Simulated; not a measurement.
# SeRb2Cl6, PBE: a self-consistent calculation at fixed positions

Program: an electronic-structure code (development build), plane waves with its own PAW datasets. The cell is a slab in vacuum. It was generated, and needn't be a real material.

## Input

Lengths are in Å, energies in eV and positions fractional. Keys for the starting density, mixing and convergence are left out.

```yaml
crystal:
  lattice:
    - [7.191673, 0.0, 0.0]
    - [3.622736, 6.176152, 0.0]
    - [0.0, 0.0, 13.735564]
  atoms:
    - { symbol: Se, position: [0.186675, 0.156517, 0.23703] }
    - { symbol: Rb, position: [0.507855, 0.504603, 0.310206] }
    - { symbol: Rb, position: [0.814474, 0.863453, 0.088871] }
    - { symbol: Cl, position: [0.351708, 0.330458, 0.106864] }
    - { symbol: Cl, position: [0.979885, 0.481588, 0.325881] }
    - { symbol: Cl, position: [0.982254, 0.042935, 0.313023] }
    - { symbol: Cl, position: [0.345081, 0.832193, 0.1013] }
    - { symbol: Cl, position: [0.453222, 0.991216, 0.306979] }
    - { symbol: Cl, position: [0.860801, 0.308432, 0.107704] }
kpoints:
  mp_grid: { grid: [3, 3, 1], shift: [0.0, 0.0, 0.0] }
magnetization:
  spin_polarized: false
scf:
  occupations: { method: fermi_dirac }
  lower_state_search: "off"
hamiltonian:
  pseudopotentials: { kind: paw }
  xc: pbe
basis:
  ecutwfc: 420
```

## Result

- Free energy: -18488.2886 eV per cell, -2054.2543 eV per atom (its zero depends on the PAW datasets)
- Energy extrapolated to zero smearing: -18488.2872 eV per cell
- Valence electrons: 76
- k-points at the start of the run: 5
- Spin: not polarised

Electrons near each atom are the smooth valence density's integral over a sphere (radii in Å: Se 1.40, Rb 1.40, Cl 1.28). The spheres may overlap, only waves up to 11 Å⁻¹ are summed, and the values aren't ionic charges.

| Atom | Electrons |
|---|---|
| Se 1 | 15.29 |
| Rb 2 | 7.44 |
| Rb 3 | 7.43 |
| Cl 4 | 6.11 |
| Cl 5 | 6.18 |
| Cl 6 | 6.22 |
| Cl 7 | 6.10 |
| Cl 8 | 6.51 |
| Cl 9 | 6.17 |

Long-wave Fourier components of the smooth valence density, as the integral over the cell of the density times exp(-iG·r), in electrons:

| h k l | d, Å | Re | Im |
|---|---|---|---|
| 0 0 1 | 13.736 | 13.6 | -59.2 |
| 0 0 2 | 6.868 | -24.2 | -8.87 |
| 1 1 0 | 6.227 | -6.12 | -15.7 |
| 1 0 0 | 6.203 | 4.44 | -11.7 |
| 0 1 0 | 6.176 | 8.83 | -14.0 |
| 1 1 1 | 5.671 | -16.6 | 7.75 |
| 1 1 -1 | 5.671 | 14.7 | -3.72 |
| 1 0 1 | 5.654 | -12.6 | -3.93 |
| 1 0 -1 | 5.654 | 12.0 | 4.08 |
| 0 1 1 | 5.633 | -10.0 | -7.69 |
| 0 1 -1 | 5.633 | 17.7 | 7.41 |
| 1 1 2 | 4.613 | 7.07 | 16.2 |
| 1 1 -2 | 4.613 | 3.09 | 13.2 |
| 1 0 2 | 4.603 | -4.44 | 13.2 |

This state isn't known to be the ground state.
